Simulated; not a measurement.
# Gd2Zn6Si3, LDA: a self-consistent calculation at fixed positions

Program: an electronic-structure code (development build), plane waves with its own PAW datasets. The cell is a known structure type with other elements put in, then strained and with its atoms displaced. It was generated, and needn't be a real material.

## Input

Lengths are in Å, energies in eV and positions fractional. Keys for the starting density, mixing and convergence are left out.

```yaml
crystal:
  lattice:
    - [3.710696, 6.385039, 0.048816]
    - [-3.87762, 6.481412, -0.177748]
    - [0.12022, -0.039499, 4.018597]
  atoms:
    - { symbol: Gd, position: [0.325354, 0.348838, 0.026134] }
    - { symbol: Gd, position: [0.696071, 0.662526, 0.027512] }
    - { symbol: Zn, position: [0.741487, 0.270833, 0.523577] }
    - { symbol: Zn, position: [0.263193, 0.012249, 0.486873] }
    - { symbol: Zn, position: [0.003577, 0.692794, 0.557037] }
    - { symbol: Si, position: [0.394945, 0.603702, 0.52364] }
    - { symbol: Si, position: [0.621896, 0.017146, 0.504586] }
    - { symbol: Si, position: [0.996711, 0.373154, 0.523872] }
    - { symbol: Zn, position: [0.221955, 0.78692, 0.012779] }
    - { symbol: Zn, position: [0.835054, 0.980575, 0.993146] }
    - { symbol: Zn, position: [0.023784, 0.186292, 0.010485] }
kpoints:
  mp_grid: { grid: [3, 3, 5], shift: [0.0, 0.0, 0.5] }
magnetization:
  spin_polarized: false
scf:
  occupations: { method: cold, width: 0.1293 }
  lower_state_search: "off"
hamiltonian:
  pseudopotentials: { kind: paw }
  xc: lda
basis:
  ecutwfc: 420
```

## Result

- Free energy: -39546.6876 eV per cell, -3595.1534 eV per atom (its zero depends on the PAW datasets)
- Energy extrapolated to zero smearing: -39546.5855 eV per cell
- Valence electrons: 120
- k-points at the start of the run: 23
- Spin: not polarised

Electrons near each atom are the smooth valence density's integral over a sphere (radii in Å: Gd 1.40, Zn 1.40, Si 1.40). The spheres may overlap, only waves up to 11 Å⁻¹ are summed, and the values aren't ionic charges.

| Atom | Electrons |
|---|---|
| Gd 1 | 15.88 |
| Gd 2 | 15.89 |
| Zn 3 | 11.44 |
| Zn 4 | 11.37 |
| Zn 5 | 11.42 |
| Si 6 | 3.41 |
| Si 7 | 3.36 |
| Si 8 | 3.62 |
| Zn 9 | 11.58 |
| Zn 10 | 11.54 |
| Zn 11 | 11.67 |

Long-wave Fourier components of the smooth valence density, as its integral over the cell times exp(-iG·r), in electrons:

| h k l | d, Å | Re | Im |
|---|---|---|---|
| 0 1 0 | 6.600 | 4.44 | 0.41 |
| 1 0 0 | 6.458 | 13.9 | -2.07 |
| 1 1 0 | 6.431 | 5.55 | -0.59 |
| 0 0 1 | 4.013 | 20.3 | -0.66 |
| 1 -1 0 | 3.788 | 11.5 | -4.71 |
| 1 2 0 | 3.772 | 8.61 | -11.1 |
| 2 1 0 | 3.692 | 6.07 | 1.19 |
| 0 1 -1 | 3.526 | -0.88 | 4.24 |
| 1 0 1 | 3.473 | -3.27 | 2.45 |
| 1 1 -1 | 3.433 | 2.49 | 0.00 |
| 1 1 1 | 3.376 | -6.09 | 3.69 |
| 1 0 -1 | 3.347 | 2.47 | -5.91 |
| 0 1 1 | 3.339 | -3.52 | 3.73 |
| 0 2 0 | 3.300 | -19.1 | -4.77 |

This state isn't known to be the ground state.
